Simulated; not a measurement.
# CrFeRuMn, PBE: a self-consistent calculation at fixed positions

Program: an electronic-structure code (development build), plane waves with its own PAW datasets. The cell is a known structure type with other elements put in, at an estimated volume. It was generated, and needn't be a real material.

## Input

Lengths are in Å, energies in eV and positions fractional. Keys for the starting density, mixing and convergence are left out.

```yaml
crystal:
  lattice:
    - [3.63419869, 0.0, 0.0]
    - [0.0, 3.63419869, 0.0]
    - [0.0, 0.0, 3.63419869]
  atoms:
    - { symbol: Cr, position: [0.0, 0.0, 0.0], spin: 1.82, spin_axis: [0.0, 0.0, 1.0] }
    - { symbol: Fe, position: [0.0, 0.5, 0.5], spin: 2.42, spin_axis: [0.99931, 0.0, -0.03722] }
    - { symbol: Ru, position: [0.5, 0.0, 0.5] }
    - { symbol: Mn, position: [0.5, 0.5, 0.0], spin: 2.73, spin_axis: [-0.07439, 0.0, -0.99723] }
kpoints:
  mp_grid: { grid: [5, 5, 5], shift: [0.5, 0.5, 0.5] }
magnetization:
  noncollinear: true
  spin_orbit: false
scf:
  occupations: { method: fermi_dirac }
hamiltonian:
  pseudopotentials: { kind: paw }
  xc: pbe
basis:
  ecutwfc: 420
```

## Result

The moments were held by a constraint that the input above leaves out: spin_locking {"lock_directions": true}.

- Free energy: -17635.5915 eV per cell, -4408.8979 eV per atom (its zero depends on the PAW datasets)
- Energy extrapolated to zero smearing: -17635.5201 eV per cell
- Valence electrons: 61
- k-points at the start of the run: 27
- Spin: spinor wavefunctions
- Total spin moment of the cell: about (1.4, 0.0, -0.8) μB

Electrons near each atom are the smooth valence density's integral over a sphere (radii in Å: Cr 1.40, Fe 1.40, Ru 1.40, Mn 1.40). The spheres may overlap, only waves up to 11 Å⁻¹ are summed, and the values aren't ionic charges. The spin moments are the program's own, under a smooth weight round each atom that overlaps its neighbours', so an atom can show some of a neighbour's spin and they needn't add up to the total.

| Atom | Electrons | Spin moment (x, y, z), μB |
|---|---|---|
| Cr 1 | 13.86 | 0.01, 0.00, 1.11 |
| Fe 2 | 16.13 | 1.47, 0.00, -0.06 |
| Ru 3 | 15.54 | 0.01, 0.00, -0.04 |
| Mn 4 | 15.00 | -0.13, 0.00, -1.84 |

Long-wave Fourier components of the smooth valence density, as its integral over the cell times exp(-iG·r), in electrons:

| h k l | d, Å | Re | Im |
|---|---|---|---|
| 0 0 1 | 3.634 | -1.74 | 0.00 |
| 0 1 0 | 3.634 | -2.44 | 0.00 |
| 1 0 0 | 3.634 | 0.35 | 0.00 |
| 0 1 1 | 2.570 | 1.15 | 0.00 |
| 0 1 -1 | 2.570 | 1.15 | 0.00 |
| 1 0 1 | 2.570 | -3.13 | 0.00 |
| 1 0 -1 | 2.570 | -3.13 | 0.00 |
| 1 1 0 | 2.570 | -0.87 | 0.00 |
| 1 -1 0 | 2.570 | -0.87 | 0.00 |
| 1 1 1 | 2.098 | 29.6 | 0.00 |
| 1 1 -1 | 2.098 | 29.6 | 0.00 |
| 1 -1 1 | 2.098 | 29.6 | 0.00 |
| 1 -1 -1 | 2.098 | 29.6 | 0.00 |
| 0 0 2 | 1.817 | 24.9 | 0.00 |
